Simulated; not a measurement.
# CNH5, PBE: a self-consistent calculation at fixed positions

Program: an electronic-structure code (development build), plane waves with its own PAW datasets. The system is an isolated atom, molecule or cluster in a periodic box.

## Input

Lengths are in Å, energies in eV and positions fractional. Keys for the starting density, mixing and convergence are left out.

```yaml
crystal:
  lattice:
    - [14.481867, 0.0, 0.0]
    - [0.0, 14.346746, 0.0]
    - [0.0, 0.0, 13.614643]
  atoms:
    - { symbol: C, position: [0.463699984, 0.482056149, 0.504525913] }
    - { symbol: "N", position: [0.546606776, 0.521788622, 0.550909536] }
    - { symbol: H, position: [0.474449551, 0.410890147, 0.491097085] }
    - { symbol: H, position: [0.446128251, 0.513904116, 0.432985049] }
    - { symbol: H, position: [0.407056413, 0.487904973, 0.551566126] }
    - { symbol: H, position: [0.530227847, 0.589109853, 0.567014951] }
    - { symbol: H, position: [0.592943587, 0.526308291, 0.493737079] }
kpoints:
  mp_grid: { grid: [1, 1, 1], shift: [0.0, 0.0, 0.0] }
magnetization:
  spin_polarized: false
scf:
  occupations: { method: fixed }
  lower_state_search: "off"
hamiltonian:
  pseudopotentials: { kind: paw }
  xc: pbe
basis:
  ecutwfc: 420
```

## Result

- Free energy: -715.3075 eV per cell, -102.1868 eV per atom (its zero depends on the PAW datasets)
- Valence electrons: 14
- k-points at the start of the run: 1
- Spin: not polarised

Electrons near each atom are the smooth valence density's integral over a sphere (radii in Å: C 1.06, N 1.02, H 0.66). The spheres may overlap, only waves up to 11 Å⁻¹ are summed, and the values aren't ionic charges.

| Atom | Electrons |
|---|---|
| C 1 | 4.78 |
| N 2 | 5.43 |
| H 3 | 0.94 |
| H 4 | 0.87 |
| H 5 | 0.94 |
| H 6 | 0.97 |
| H 7 | 0.95 |

Long-wave Fourier components of the smooth valence density, as its integral over the cell times exp(-iG·r), in electrons:

| h k l | d, Å | Re | Im |
|---|---|---|---|
| 1 0 0 | 14.482 | -13.0 | 0.28 |
| 0 1 0 | 14.347 | -13.4 | 0.34 |
| 0 0 1 | 13.615 | -13.2 | 1.97 |
| 1 1 0 | 10.192 | 11.9 | -0.56 |
| 1 -1 0 | 10.192 | 12.9 | 0.04 |
| 1 0 1 | 9.919 | 11.7 | -2.04 |
| 1 0 -1 | 9.919 | 12.8 | 1.60 |
| 0 1 1 | 9.876 | 12.2 | -2.14 |
| 0 1 -1 | 9.876 | 12.9 | 1.61 |
| 1 1 1 | 8.159 | -10.3 | 2.06 |
| 1 1 -1 | 8.159 | -12.0 | -1.18 |
| 1 -1 1 | 8.159 | -12.0 | 1.82 |
| 1 -1 -1 | 8.159 | -12.4 | -1.86 |
| 2 0 0 | 7.241 | 10.3 | -0.50 |

This state isn't known to be the ground state.
